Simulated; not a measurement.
# Pt2V, a composed functional: a self-consistent calculation at fixed positions

Program: an electronic-structure code (development build), plane waves with its own PAW datasets. The cell matches entry 1538092 of the Crystallography Open Database, at 1.030 times its volume per atom.

## Input

Lengths are in Å, energies in eV and positions fractional. Keys for the starting density, mixing and convergence are left out.

```yaml
crystal:
  lattice:
    - [-1.37856944, 4.20286939, 1.91888786]
    - [1.37856944, -4.20286939, 1.91888786]
    - [1.37856944, 4.20286939, -1.91888786]
  atoms:
    - { symbol: Pt, position: [0.341, 0.0, 0.341] }
    - { symbol: Pt, position: [0.659, 0.0, 0.659] }
    - { symbol: V, position: [0.0, 0.0, 0.0] }
kpoints:
  mp_grid: { grid: [5, 8, 7], shift: [0.0, 0.5, 0.5] }
magnetization:
  spin_polarized: false
scf:
  occupations: { method: cold, width: 0.0143 }
  lower_state_search: "off"
hamiltonian:
  pseudopotentials: { kind: paw }
  xc: { exchange: r2scan, correlation: pbe }
basis:
  ecutwfc: 500
```

## Result

- Free energy: -27988.2004 eV per cell, -9329.4001 eV per atom (its zero depends on the PAW datasets)
- Energy extrapolated to zero smearing: -27988.2005 eV per cell
- Valence electrons: 49
- k-points at the start of the run: 140
- Spin: not polarised

Electrons near each atom are the smooth valence density's integral over a sphere (radii in Å: Pt 1.40, V 1.40). The spheres may overlap, only waves up to 11 Å⁻¹ are summed, and the values aren't ionic charges.

| Atom | Electrons |
|---|---|
| Pt 1 | 17.18 |
| Pt 2 | 17.18 |
| V 3 | 12.23 |

Long-wave Fourier components of the smooth valence density, as its integral over the cell times exp(-iG·r), in electrons:

| h k l | d, Å | Re | Im |
|---|---|---|---|
| 1 -1 1 | 4.203 | -1.27 | 0.00 |
| 0 1 -1 | 3.491 | -4.15 | 0.00 |
| 1 0 0 | 3.491 | -4.15 | 0.00 |
| 1 -1 0 | 2.620 | -2.85 | 0.00 |
| 0 0 1 | 2.620 | -2.85 | 0.00 |
| 1 -2 2 | 2.263 | 21.8 | 0.00 |
| 2 -1 1 | 2.263 | 21.8 | 0.00 |
| 0 1 0 | 2.239 | 21.7 | 0.00 |
| 1 0 -1 | 2.239 | 21.7 | 0.00 |
| 2 -2 2 | 2.101 | -3.19 | 0.00 |
| 1 -2 1 | 1.976 | 0.36 | 0.00 |
| 2 -1 0 | 1.976 | 0.36 | 0.00 |
| 1 0 1 | 1.976 | 0.36 | 0.00 |
| 0 1 -2 | 1.976 | 0.36 | 0.00 |

This state isn't known to be the ground state.
